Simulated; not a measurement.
# C2AuRb2, r2SCAN: a self-consistent calculation at fixed positions

Program: an electronic-structure code (development build), plane waves with its own PAW datasets. The cell is a known structure type with other elements put in, at an estimated volume, with no exact symmetry. It was generated, and needn't be a real material.

## Input

Lengths are in Å, energies in eV and positions fractional. Keys for the starting density, mixing and convergence are left out.

```yaml
crystal:
  lattice:
    - [5.87563521, 0.20550508, 0.13496125]
    - [-2.75984506, 4.67076967, -0.05662312]
    - [0.13133419, 0.0122004, 5.27590384]
  atoms:
    - { symbol: C, position: [0.988255, 0.986156, 0.362886] }
    - { symbol: C, position: [0.001434, 0.989342, 0.60731] }
    - { symbol: Au, position: [0.977235, 0.982269, 0.978737] }
    - { symbol: Rb, position: [0.334658, 0.682328, 0.288184] }
    - { symbol: Rb, position: [0.697706, 0.335346, 0.724506] }
kpoints:
  mp_grid: { grid: [4, 4, 4], shift: [0.0, 0.0, 0.5] }
magnetization:
  spin_polarized: false
scf:
  occupations: { method: gaussian, width: 0.0405 }
  lower_state_search: "off"
hamiltonian:
  pseudopotentials: { kind: paw }
  xc: r2scan
basis:
  ecutwfc: 500
```

## Result

- Free energy: -20222.0731 eV per cell, -4044.4146 eV per atom (its zero depends on the PAW datasets)
- Energy extrapolated to zero smearing: -20222.0722 eV per cell
- Valence electrons: 45
- k-points at the start of the run: 32
- Spin: not polarised

Electrons near each atom are the smooth valence density's integral over a sphere (radii in Å: C 1.06, Au 1.40, Rb 1.40). The spheres may overlap, only waves up to 11 Å⁻¹ are summed, and the values aren't ionic charges.

| Atom | Electrons |
|---|---|
| C 1 | 4.19 |
| C 2 | 4.25 |
| Au 3 | 18.15 |
| Rb 4 | 7.46 |
| Rb 5 | 7.47 |

Long-wave Fourier components of the smooth valence density, as its integral over the cell times exp(-iG·r), in electrons:

| h k l | d, Å | Re | Im |
|---|---|---|---|
| 0 0 1 | 5.271 | 8.51 | 1.80 |
| 1 0 0 | 5.159 | 17.3 | 3.07 |
| 1 -1 0 | 4.838 | 14.6 | 0.57 |
| 0 1 0 | 4.764 | 16.3 | 2.57 |
| 1 0 1 | 3.769 | 0.83 | 4.49 |
| 1 -1 1 | 3.634 | 18.6 | 1.26 |
| 1 0 -1 | 3.610 | 19.2 | -0.20 |
| 0 1 1 | 3.538 | 18.6 | 1.66 |
| 0 1 -1 | 3.531 | 1.48 | -0.11 |
| 1 -1 -1 | 3.498 | 2.63 | -0.74 |
| 2 -1 0 | 2.929 | 23.4 | 0.76 |
| 1 1 0 | 2.881 | 22.9 | 2.07 |
| 1 -2 0 | 2.712 | 21.6 | -1.26 |
| 0 0 2 | 2.636 | 3.77 | 3.29 |

This state isn't known to be the ground state.
